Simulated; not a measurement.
# Ir3B2Ce, PBE +U: a self-consistent calculation at fixed positions

Program: an electronic-structure code (development build), plane waves with its own PAW datasets. The cell is strained, with displaced atoms. It was generated, and needn't be a real material.

## Input

Lengths are in Å, energies in eV and positions fractional. Keys for the starting density, mixing and convergence are left out.

```yaml
crystal:
  lattice:
    - [2.876886, 4.631796, -0.022111]
    - [-2.917597, 4.6553, 0.002962]
    - [-0.013926, -0.006141, 3.225974]
  atoms:
    - { symbol: Ir, position: [0.447665, 0.505085, 0.533338], spin: 1.0 }
    - { symbol: Ir, position: [0.485138, 0.993709, 0.4977], spin: -1.0 }
    - { symbol: Ir, position: [0.993773, 0.500078, 0.50307], spin: 1.0 }
    - { symbol: B, position: [0.265228, 0.376081, 0.053853] }
    - { symbol: B, position: [0.688019, 0.622651, 0.02497] }
    - { symbol: Ce, position: [0.032001, 0.992395, 0.937914], spin: -1.0 }
kpoints:
  mp_grid: { grid: [4, 4, 6], shift: [0.5, 0.5, 0.0] }
magnetization:
  spin_polarized: true
scf:
  occupations: { method: fermi_dirac }
hamiltonian:
  pseudopotentials: { kind: paw }
  xc: pbe
  hubbard:
    projectors: all-electron-ortho-atomic
    sites:
      - { species: Ce, l: f, u_eff: 6.13 }
      - { species: Ir, l: d, u_eff: 0.52 }
basis:
  ecutwfc: 420
```

## Result

- Free energy: -42693.2272 eV per cell, -7115.5379 eV per atom (its zero depends on the PAW datasets)
- Energy extrapolated to zero smearing: -42693.1785 eV per cell
- Valence electrons: 69
- k-points at the start of the run: 48
- Spin: collinear
- Total spin moment of the cell: about -1.0 μB

Electrons near each atom are the smooth valence density's integral over a sphere (radii in Å: Ir 1.40, B 1.15, Ce 1.40). The spheres may overlap, only waves up to 11 Å⁻¹ are summed, and the values aren't ionic charges. The spin moments are the program's own, from other spheres that don't overlap.

| Atom | Electrons | Spin moment, μB |
|---|---|---|
| Ir 1 | 16.34 | 0.01 |
| Ir 2 | 16.00 | 0.02 |
| Ir 3 | 16.53 | 0.01 |
| B 4 | 3.28 | 0.00 |
| B 5 | 2.85 | 0.00 |
| Ce 6 | 9.46 | -0.98 |

Long-wave Fourier components of the smooth valence density, as its integral over the cell times exp(-iG·r), in electrons:

| h k l | d, Å | Re | Im |
|---|---|---|---|
| 0 1 0 | 4.935 | -8.83 | 1.37 |
| 1 0 0 | 4.897 | -6.10 | -7.02 |
| 1 1 0 | 4.643 | -8.33 | 0.12 |
| 0 0 1 | 3.226 | -24.0 | 3.46 |
| 1 -1 0 | 2.897 | -4.13 | 1.73 |
| 1 2 0 | 2.740 | -2.74 | -3.72 |
| 2 1 0 | 2.721 | -2.04 | -4.70 |
| 0 1 1 | 2.707 | 10.3 | -0.74 |
| 1 0 -1 | 2.706 | 10.4 | 2.54 |
| 0 1 -1 | 2.694 | 10.8 | -0.18 |
| 1 0 1 | 2.682 | 11.6 | 2.62 |
| 1 1 -1 | 2.654 | 11.6 | -5.10 |
| 1 1 1 | 2.644 | 11.2 | 1.71 |
| 0 2 0 | 2.467 | 26.8 | 0.50 |

This state isn't known to be the ground state. An open f shell has many self-consistent states, and a run often ends in a higher one.
